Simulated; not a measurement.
# V2Co2, r2SCAN: a self-consistent calculation at fixed positions

Program: an electronic-structure code (development build), plane waves with its own PAW datasets. The cell is a known structure type with other elements put in, at an estimated volume. It was generated, and needn't be a real material.

## Input

Lengths are in Å, energies in eV and positions fractional. Keys for the starting density, mixing and convergence are left out.

```yaml
crystal:
  lattice:
    - [3.806875, 0.0, 0.0]
    - [0.0, 3.806875, 0.0]
    - [0.0, 0.0, 3.44846731]
  atoms:
    - { symbol: V, position: [0.5, 0.5, 0.0] }
    - { symbol: Co, position: [0.0, 0.5, 0.5] }
    - { symbol: Co, position: [0.5, 0.0, 0.5] }
    - { symbol: V, position: [0.0, 0.0, 0.0] }
kpoints:
  mp_grid: { grid: [5, 5, 5], shift: [0.5, 0.5, 0.0] }
magnetization:
  spin_polarized: false
scf:
  occupations: { method: cold, width: 0.0197 }
  lower_state_search: "off"
hamiltonian:
  pseudopotentials: { kind: paw }
  xc: r2scan
basis:
  ecutwfc: 500
```

## Result

- Free energy: -16097.0579 eV per cell, -4024.2645 eV per atom (its zero depends on the PAW datasets)
- Energy extrapolated to zero smearing: -16097.0579 eV per cell
- Valence electrons: 60
- k-points at the start of the run: 18
- Spin: not polarised

Electrons near each atom are the smooth valence density's integral over a sphere (radii in Å: V 1.40, Co 1.39). The spheres may overlap, only waves up to 11 Å⁻¹ are summed, and the values aren't ionic charges.

| Atom | Electrons |
|---|---|
| V 1 | 12.40 |
| Co 2 | 16.92 |
| Co 3 | 16.92 |
| V 4 | 12.40 |

Long-wave Fourier components of the smooth valence density, as the integral over the cell of the density times exp(-iG·r), in electrons:

| h k l | d, Å | Re | Im |
|---|---|---|---|
| 0 0 1 | 3.449 | -8.66 | 0.00 |
| 1 1 0 | 2.692 | -8.54 | 0.00 |
| 1 -1 0 | 2.692 | -8.54 | 0.00 |
| 1 1 1 | 2.122 | 32.0 | 0.00 |
| 1 1 -1 | 2.122 | 32.0 | 0.00 |
| 1 -1 1 | 2.122 | 32.0 | 0.00 |
| 1 -1 -1 | 2.122 | 32.0 | 0.00 |
| 0 2 0 | 1.903 | 28.8 | 0.00 |
| 2 0 0 | 1.903 | 28.8 | 0.00 |
| 0 0 2 | 1.724 | 25.9 | 0.00 |
| 0 2 1 | 1.666 | -7.11 | 0.00 |
| 0 2 -1 | 1.666 | -7.11 | 0.00 |
| 2 0 1 | 1.666 | -7.11 | 0.00 |
| 2 0 -1 | 1.666 | -7.11 | 0.00 |

This state isn't known to be the ground state. Spin polarisation was switched off, and a magnetic state may lie much lower.
